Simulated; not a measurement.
# PdCl4Bi2, LDA with spin-orbit coupling: a self-consistent calculation at fixed positions

Program: an electronic-structure code (development build), plane waves with its own PAW datasets. The cell is a known structure type with other elements put in, at an estimated volume. It was generated, and needn't be a real material.

## Input

Lengths are in Å, energies in eV and positions fractional. Keys for the starting density, mixing and convergence are left out.

```yaml
crystal:
  lattice:
    - [7.29584545, 0.0, 0.0]
    - [0.0, 7.29584545, 0.0]
    - [0.0, 0.0, 4.36141433]
  atoms:
    - { symbol: Pd, position: [0.0, 0.0, 0.0], spin: 1, spin_axis: [0.0, 0.0, 1.0] }
    - { symbol: Cl, position: [0.2278, 0.2278, 0.0] }
    - { symbol: Cl, position: [0.7722, 0.2278, 0.0] }
    - { symbol: Cl, position: [0.7722, 0.7722, 0.0] }
    - { symbol: Cl, position: [0.2278, 0.7722, 0.0] }
    - { symbol: Bi, position: [0.0, 0.5, 0.5] }
    - { symbol: Bi, position: [0.5, 0.0, 0.5] }
kpoints:
  mp_grid: { grid: [3, 3, 4], shift: [0.5, 0.5, 0.5] }
magnetization:
  noncollinear: true
  spin_orbit: true
scf:
  occupations: { method: fermi_dirac }
hamiltonian:
  pseudopotentials: { kind: paw_fr }
  xc: lda
basis:
  ecutwfc: 420
```

## Result

- Free energy: -35276.3163 eV per cell, -5039.4738 eV per atom (its zero depends on the PAW datasets)
- Energy extrapolated to zero smearing: -35276.2680 eV per cell
- Valence electrons: 76
- k-points at the start of the run: 6
- Spin: spinor wavefunctions, with every site's spin moment under 0.01 μB

Electrons near each atom are the smooth valence density's integral over a sphere (radii in Å: Pd 1.40, Cl 1.28, Bi 1.40). The spheres may overlap, only waves up to 11 Å⁻¹ are summed, and the values aren't ionic charges.

| Atom | Electrons |
|---|---|
| Pd 1 | 17.31 |
| Cl 2 | 6.14 |
| Cl 3 | 6.14 |
| Cl 4 | 6.14 |
| Cl 5 | 6.14 |
| Bi 6 | 12.65 |
| Bi 7 | 12.65 |

Long-wave Fourier components of the smooth valence density, as its integral over the cell times exp(-iG·r), in electrons:

| h k l | d, Å | Re | Im |
|---|---|---|---|
| 0 1 0 | 7.296 | 20.0 | 0.00 |
| 1 0 0 | 7.296 | 20.0 | 0.00 |
| 1 1 0 | 5.159 | -7.54 | 0.00 |
| 1 -1 0 | 5.159 | -7.54 | 0.00 |
| 0 0 1 | 4.361 | 13.2 | 0.00 |
| 0 1 1 | 3.744 | 15.8 | 0.00 |
| 0 1 -1 | 3.744 | 15.8 | 0.00 |
| 1 0 1 | 3.744 | 15.8 | 0.00 |
| 1 0 -1 | 3.744 | 15.8 | 0.00 |
| 0 2 0 | 3.648 | 15.2 | 0.00 |
| 2 0 0 | 3.648 | 15.2 | 0.00 |
| 1 1 1 | 3.331 | 30.2 | 0.00 |
| 1 1 -1 | 3.331 | 30.2 | 0.00 |
| 1 -1 1 | 3.331 | 30.2 | 0.00 |

This state isn't known to be the ground state.
